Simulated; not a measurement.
# Mn2Ta2N2, PBE +U with spin-orbit coupling: a self-consistent calculation at fixed positions

Program: an electronic-structure code (development build), plane waves with its own PAW datasets. The cell is a known structure type with other elements put in, at an estimated volume. It was generated, and needn't be a real material.

## Input

Lengths are in Å, energies in eV and positions fractional. Keys for the starting density, mixing and convergence are left out.

```yaml
crystal:
  lattice:
    - [3.031515, 0.0, 0.0]
    - [0.0, 3.031515, 0.0]
    - [0.0, 0.0, 7.674722]
  atoms:
    - { symbol: Mn, position: [0.0, 0.5, 0.9], spin: 4.5, spin_axis: [0.44721, 0.0, 0.89443] }
    - { symbol: Mn, position: [0.5, 0.0, 0.1], spin: 4.5, spin_axis: [0.44721, 0.0, -0.89443] }
    - { symbol: Ta, position: [0.0, 0.5, 0.335] }
    - { symbol: Ta, position: [0.5, 0.0, 0.665] }
    - { symbol: "N", position: [0.0, 0.5, 0.617] }
    - { symbol: "N", position: [0.5, 0.0, 0.383] }
kpoints:
  mp_grid: { grid: [6, 6, 3], shift: [0.0, 0.0, 0.0] }
magnetization:
  noncollinear: true
  spin_orbit: true
scf:
  occupations: { method: fermi_dirac, width: 0.0938 }
hamiltonian:
  pseudopotentials: { kind: paw_fr }
  xc: pbe
  hubbard:
    projectors: all-electron-ortho-atomic
    sites: [{ species: Mn, l: d, u_eff: 2.47 }]
basis:
  ecutwfc: 420
```

## Result

- Free energy: -28475.9872 eV per cell, -4745.9979 eV per atom (its zero depends on the PAW datasets)
- Energy extrapolated to zero smearing: -28475.9487 eV per cell
- Valence electrons: 66
- k-points at the start of the run: 36
- Spin: spinor wavefunctions
- Total spin moment of the cell: about (2.2, 0.0, 0.0) μB

Electrons near each atom are the smooth valence density's integral over a sphere (radii in Å: Mn 1.40, Ta 1.40, N 1.02). The spheres may overlap, only waves up to 11 Å⁻¹ are summed, and the values aren't ionic charges. The spin moments are the program's own, under a smooth weight round each atom that overlaps its neighbours', so an atom can show some of a neighbour's spin and they needn't add up to the total.

| Atom | Electrons | Spin moment (x, y, z), μB |
|---|---|---|
| Mn 1 | 14.58 | 1.10, 0.00, 3.20 |
| Mn 2 | 14.58 | 1.10, 0.00, -3.20 |
| Ta 3 | 11.59 | -0.04, 0.00, 0.12 |
| Ta 4 | 11.59 | -0.04, 0.00, -0.12 |
| N 5 | 5.14 | 0.00, 0.00, 0.06 |
| N 6 | 5.14 | 0.00, 0.00, -0.06 |

Eigenvalues of the Hubbard occupation matrices (spin and orbital together):

- Mn 1 3d: 0.14 0.16 0.19 0.21 0.21 0.93 0.93 0.93 0.96 0.96
- Mn 2 3d: 0.14 0.16 0.19 0.21 0.21 0.93 0.93 0.93 0.96 0.96

Long-wave Fourier components of the smooth valence density, as its integral over the cell times exp(-iG·r), in electrons:

| h k l | d, Å | Re | Im |
|---|---|---|---|
| 0 0 1 | 7.675 | 4.09 | 0.00 |
| 0 1 1 | 2.820 | 0.00 | -5.55 |
| 0 1 -1 | 2.820 | 0.00 | 5.55 |
| 1 0 1 | 2.820 | 0.00 | 5.55 |
| 1 0 -1 | 2.820 | 0.00 | -5.55 |
| 0 0 3 | 2.558 | 8.19 | 0.00 |
| 0 1 2 | 2.379 | 0.00 | -19.6 |
| 0 1 -2 | 2.379 | 0.00 | 19.6 |
| 1 0 2 | 2.379 | 0.00 | 19.6 |
| 1 0 -2 | 2.379 | 0.00 | -19.6 |
| 1 1 0 | 2.144 | -28.6 | 0.00 |
| 1 -1 0 | 2.144 | -28.6 | 0.00 |
| 1 1 1 | 2.065 | -5.40 | 0.00 |
| 1 1 -1 | 2.065 | -5.40 | 0.00 |

This state isn't known to be the ground state.
